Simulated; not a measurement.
# Te4Sb2Ag2, r2SCAN: a self-consistent calculation at fixed positions

Program: an electronic-structure code (development build), plane waves with its own PAW datasets. The cell is a known structure type with other elements put in, at an estimated volume, with no exact symmetry. It was generated, and needn't be a real material.

## Input

Lengths are in Å, energies in eV and positions fractional. Keys for the starting density, mixing and convergence are left out.

```yaml
crystal:
  lattice:
    - [4.40456533, -0.04443857, -6.12479533]
    - [0.00102107, 4.3961264, 0.03214441]
    - [4.437302, 0.0464807, 6.14794386]
  atoms:
    - { symbol: Te, position: [0.001412, 0.996377, 0.007396] }
    - { symbol: Te, position: [0.503202, 0.996588, 0.498767] }
    - { symbol: Te, position: [0.998262, 0.504144, 0.496102] }
    - { symbol: Te, position: [0.49845, 0.502308, 0.002717] }
    - { symbol: Sb, position: [0.245756, 0.008641, 0.751024] }
    - { symbol: Sb, position: [0.754881, 0.991109, 0.255856] }
    - { symbol: Ag, position: [0.247023, 0.500065, 0.251027] }
    - { symbol: Ag, position: [0.753657, 0.490453, 0.754478] }
kpoints:
  mp_grid: { grid: [3, 4, 3], shift: [0.5, 0.0, 0.0] }
magnetization:
  spin_polarized: false
scf:
  occupations: { method: fermi_dirac }
  lower_state_search: "off"
hamiltonian:
  pseudopotentials: { kind: paw }
  xc: r2scan
basis:
  ecutwfc: 500
```

## Result

- Free energy: -56185.6300 eV per cell, -7023.2037 eV per atom (its zero depends on the PAW datasets)
- Energy extrapolated to zero smearing: -56185.5654 eV per cell
- Valence electrons: 132
- k-points at the start of the run: 19
- Spin: not polarised

Electrons near each atom are the smooth valence density's integral over a sphere (radii in Å: Te 1.40, Sb 1.40, Ag 1.40). The spheres may overlap, only waves up to 11 Å⁻¹ are summed, and the values aren't ionic charges.

| Atom | Electrons |
|---|---|
| Te 1 | 14.04 |
| Te 2 | 14.03 |
| Te 3 | 14.05 |
| Te 4 | 14.03 |
| Sb 5 | 12.88 |
| Sb 6 | 12.90 |
| Ag 7 | 17.88 |
| Ag 8 | 17.86 |

Long-wave Fourier components of the smooth valence density, as the integral over the cell of the density times exp(-iG·r), in electrons:

| h k l | d, Å | Re | Im |
|---|---|---|---|
| 0 0 1 | 7.192 | -0.03 | -1.37 |
| 1 0 0 | 7.156 | 1.48 | 0.17 |
| 1 0 -1 | 6.136 | 8.66 | -0.03 |
| 1 0 1 | 4.421 | -8.47 | -1.09 |
| 0 1 0 | 4.396 | -8.44 | 0.12 |
| 0 1 1 | 3.766 | 1.38 | -0.27 |
| 1 -1 0 | 3.759 | 0.25 | 0.02 |
| 0 1 -1 | 3.736 | -2.66 | -0.06 |
| 1 1 0 | 3.732 | -0.27 | 0.26 |
| 1 0 -2 | 3.720 | 0.03 | 0.42 |
| 2 0 -1 | 3.705 | 0.03 | 1.27 |
| 1 -1 -1 | 3.599 | -5.18 | 0.24 |
| 0 0 2 | 3.596 | -5.25 | 1.17 |
| 2 0 0 | 3.578 | -5.22 | 0.02 |

This state isn't known to be the ground state.
